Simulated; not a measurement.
# TlSc3Si, r2SCAN: a self-consistent calculation at fixed positions

Program: an electronic-structure code (development build), plane waves with its own PAW datasets. The cell is a known structure type with other elements put in, at an estimated volume. It was generated, and needn't be a real material.

## Input

Lengths are in Å, energies in eV and positions fractional. Keys for the starting density, mixing and convergence are left out.

```yaml
crystal:
  lattice:
    - [4.607698, 0.0, 0.0]
    - [0.0, 4.607698, 0.0]
    - [0.0, 0.0, 4.607698]
  atoms:
    - { symbol: Tl, position: [0.0, 0.0, 0.0] }
    - { symbol: Sc, position: [0.0, 0.5, 0.5] }
    - { symbol: Sc, position: [0.5, 0.0, 0.5] }
    - { symbol: Sc, position: [0.5, 0.5, 0.0] }
    - { symbol: Si, position: [0.5, 0.5, 0.5] }
kpoints:
  mp_grid: { grid: [4, 4, 4], shift: [0.5, 0.5, 0.5] }
magnetization:
  spin_polarized: false
scf:
  occupations: { method: fermi_dirac }
  lower_state_search: "off"
hamiltonian:
  pseudopotentials: { kind: paw }
  xc: r2scan
basis:
  ecutwfc: 500
```

## Result

- Free energy: -18519.4021 eV per cell, -3703.8804 eV per atom (its zero depends on the PAW datasets)
- Energy extrapolated to zero smearing: -18519.3791 eV per cell
- Valence electrons: 50
- k-points at the start of the run: 4
- Spin: not polarised

Electrons near each atom are the smooth valence density's integral over a sphere (radii in Å: Tl 1.40, Sc 1.40, Si 1.40). The spheres may overlap, only waves up to 11 Å⁻¹ are summed, and the values aren't ionic charges.

| Atom | Electrons |
|---|---|
| Tl 1 | 11.44 |
| Sc 2 | 9.86 |
| Sc 3 | 9.86 |
| Sc 4 | 9.86 |
| Si 5 | 4.52 |

Long-wave Fourier components of the smooth valence density, as its integral over the cell times exp(-iG·r), in electrons:

| h k l | d, Å | Re | Im |
|---|---|---|---|
| 0 0 1 | 4.608 | -1.17 | 0.00 |
| 0 1 0 | 4.608 | -1.17 | 0.00 |
| 1 0 0 | 4.608 | -1.17 | 0.00 |
| 0 1 1 | 3.258 | 2.41 | 0.00 |
| 0 1 -1 | 3.258 | 2.41 | 0.00 |
| 1 0 1 | 3.258 | 2.41 | 0.00 |
| 1 0 -1 | 3.258 | 2.41 | 0.00 |
| 1 1 0 | 3.258 | 2.41 | 0.00 |
| 1 -1 0 | 3.258 | 2.41 | 0.00 |
| 1 1 1 | 2.660 | 22.2 | 0.00 |
| 1 1 -1 | 2.660 | 22.2 | 0.00 |
| 1 -1 1 | 2.660 | 22.2 | 0.00 |
| 1 -1 -1 | 2.660 | 22.2 | 0.00 |
| 0 0 2 | 2.304 | 19.7 | 0.00 |

This state isn't known to be the ground state.
